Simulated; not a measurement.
# Ba4BSb2, r2SCAN: a self-consistent calculation at fixed positions

Program: an electronic-structure code (development build), plane waves with its own PAW datasets. The cell is a known structure type with other elements put in, at an estimated volume. It was generated, and needn't be a real material.

## Input

Lengths are in Å, energies in eV and positions fractional. Keys for the starting density, mixing and convergence are left out.

```yaml
crystal:
  lattice:
    - [0.0, 5.089437, 0.0]
    - [5.089437, 0.0, 0.0]
    - [2.544719, 2.544719, -8.926411]
  atoms:
    - { symbol: Ba, position: [0.32751, 0.32751, 0.34498] }
    - { symbol: Ba, position: [0.67249, 0.67249, 0.65502] }
    - { symbol: B, position: [0.5, 0.5, 0.0] }
    - { symbol: Sb, position: [0.1368, 0.1368, 0.7264] }
    - { symbol: Sb, position: [0.8632, 0.8632, 0.2736] }
    - { symbol: Ba, position: [0.5, 0.0, 0.0] }
    - { symbol: Ba, position: [0.0, 0.5, 0.0] }
kpoints:
  mp_grid: { grid: [4, 4, 2], shift: [0.0, 0.0, 0.0] }
magnetization:
  spin_polarized: false
scf:
  occupations: { method: fermi_dirac }
  lower_state_search: "off"
hamiltonian:
  pseudopotentials: { kind: paw }
  xc: r2scan
basis:
  ecutwfc: 500
```

## Result

- Free energy: -37016.0241 eV per cell, -5288.0034 eV per atom (its zero depends on the PAW datasets)
- Energy extrapolated to zero smearing: -37015.9680 eV per cell
- Valence electrons: 73
- k-points at the start of the run: 14
- Spin: not polarised

Electrons near each atom are the smooth valence density's integral over a sphere (radii in Å: Ba 1.40, B 1.15, Sb 1.40). The spheres may overlap, only waves up to 11 Å⁻¹ are summed, and the values aren't ionic charges.

| Atom | Electrons |
|---|---|
| Ba 1 | 7.37 |
| Ba 2 | 7.37 |
| B 3 | 2.65 |
| Sb 4 | 13.24 |
| Sb 5 | 13.24 |
| Ba 6 | 7.53 |
| Ba 7 | 7.53 |

Long-wave Fourier components of the smooth valence density, as its integral over the cell times exp(-iG·r), in electrons:

| h k l | d, Å | Re | Im |
|---|---|---|---|
| 0 0 1 | 8.926 | 6.26 | 0.00 |
| 0 1 0 | 4.894 | 7.63 | 0.00 |
| 0 1 1 | 4.894 | 7.63 | 0.00 |
| 1 0 0 | 4.894 | 7.63 | 0.00 |
| 1 0 1 | 4.894 | 7.63 | 0.00 |
| 0 0 2 | 4.463 | -12.9 | 0.00 |
| 0 1 2 | 3.868 | -10.4 | 0.00 |
| 0 1 -1 | 3.868 | -10.4 | 0.00 |
| 1 0 2 | 3.868 | -10.4 | 0.00 |
| 1 0 -1 | 3.868 | -10.4 | 0.00 |
| 1 -1 0 | 3.599 | 22.6 | 0.00 |
| 1 1 1 | 3.599 | 22.6 | 0.00 |
| 1 1 2 | 3.338 | -13.9 | 0.00 |
| 1 -1 1 | 3.338 | -13.9 | 0.00 |

This state isn't known to be the ground state.
